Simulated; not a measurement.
# C4Hg2N4, a composed functional: a self-consistent calculation at fixed positions

Program: an electronic-structure code (development build), plane waves with its own PAW datasets. The cell is a known structure type with other elements put in, then strained and with its atoms displaced. It was generated, and needn't be a real material.

## Input

Lengths are in Å, energies in eV and positions fractional. Keys for the starting density, mixing and convergence are left out.

```yaml
crystal:
  lattice:
    - [6.172222, -0.016972, 0.096056]
    - [-0.016972, 6.152363, -0.021642]
    - [0.096056, -0.021642, 6.254339]
  atoms:
    - { symbol: C, position: [0.185778, 0.187786, 0.188185] }
    - { symbol: C, position: [0.191051, 0.810726, 0.814896] }
    - { symbol: C, position: [0.811828, 0.812384, 0.18676] }
    - { symbol: C, position: [0.815307, 0.18939, 0.809143] }
    - { symbol: Hg, position: [0.001801, 0.004107, 0.999583] }
    - { symbol: Hg, position: [0.501564, 0.499128, 0.503241] }
    - { symbol: "N", position: [0.298935, 0.304448, 0.297498] }
    - { symbol: "N", position: [0.298079, 0.693958, 0.701056] }
    - { symbol: "N", position: [0.696564, 0.699114, 0.299419] }
    - { symbol: "N", position: [0.696054, 0.302109, 0.697754] }
kpoints:
  mp_grid: { grid: [3, 3, 3], shift: [0.5, 0.5, 0.0] }
magnetization:
  spin_polarized: false
scf:
  occupations: { method: fermi_dirac }
  lower_state_search: "off"
hamiltonian:
  pseudopotentials: { kind: paw }
  xc: { exchange: { pbe: 0.27, b88: 0.73 }, correlation: pbe }
basis:
  ecutwfc: 420
```

## Result

- Free energy: -30224.9878 eV per cell, -3022.4988 eV per atom (its zero depends on the PAW datasets)
- Energy extrapolated to zero smearing: -30224.9878 eV per cell
- Valence electrons: 76
- k-points at the start of the run: 14
- Spin: not polarised

Electrons near each atom are the smooth valence density's integral over a sphere (radii in Å: C 1.06, Hg 1.40, N 1.02). The spheres may overlap, only waves up to 11 Å⁻¹ are summed, and the values aren't ionic charges.

| Atom | Electrons |
|---|---|
| C 1 | 4.45 |
| C 2 | 4.54 |
| C 3 | 4.48 |
| C 4 | 4.32 |
| Hg 5 | 19.30 |
| Hg 6 | 18.74 |
| N 7 | 5.20 |
| N 8 | 5.28 |
| N 9 | 5.24 |
| N 10 | 5.15 |

Long-wave Fourier components of the smooth valence density, as the integral over the cell of the density times exp(-iG·r), in electrons:

| h k l | d, Å | Re | Im |
|---|---|---|---|
| 0 0 1 | 6.252 | -0.24 | 0.36 |
| 1 0 0 | 6.170 | -0.40 | -0.16 |
| 0 1 0 | 6.152 | -0.75 | -0.56 |
| 1 0 1 | 4.461 | 35.0 | -0.80 |
| 0 1 -1 | 4.400 | 34.7 | 0.21 |
| 0 1 1 | 4.370 | 34.7 | -0.55 |
| 1 -1 0 | 4.368 | 34.7 | 0.29 |
| 1 1 0 | 4.345 | 34.6 | -0.56 |
| 1 0 -1 | 4.325 | 34.4 | -0.23 |
| 1 -1 1 | 3.627 | 0.43 | -20.7 |
| 1 1 1 | 3.596 | -0.07 | 21.1 |
| 1 1 -1 | 3.540 | 0.23 | -21.9 |
| 1 -1 -1 | 3.537 | 0.10 | 21.2 |
| 0 0 2 | 3.126 | 7.94 | -0.63 |

This state isn't known to be the ground state.
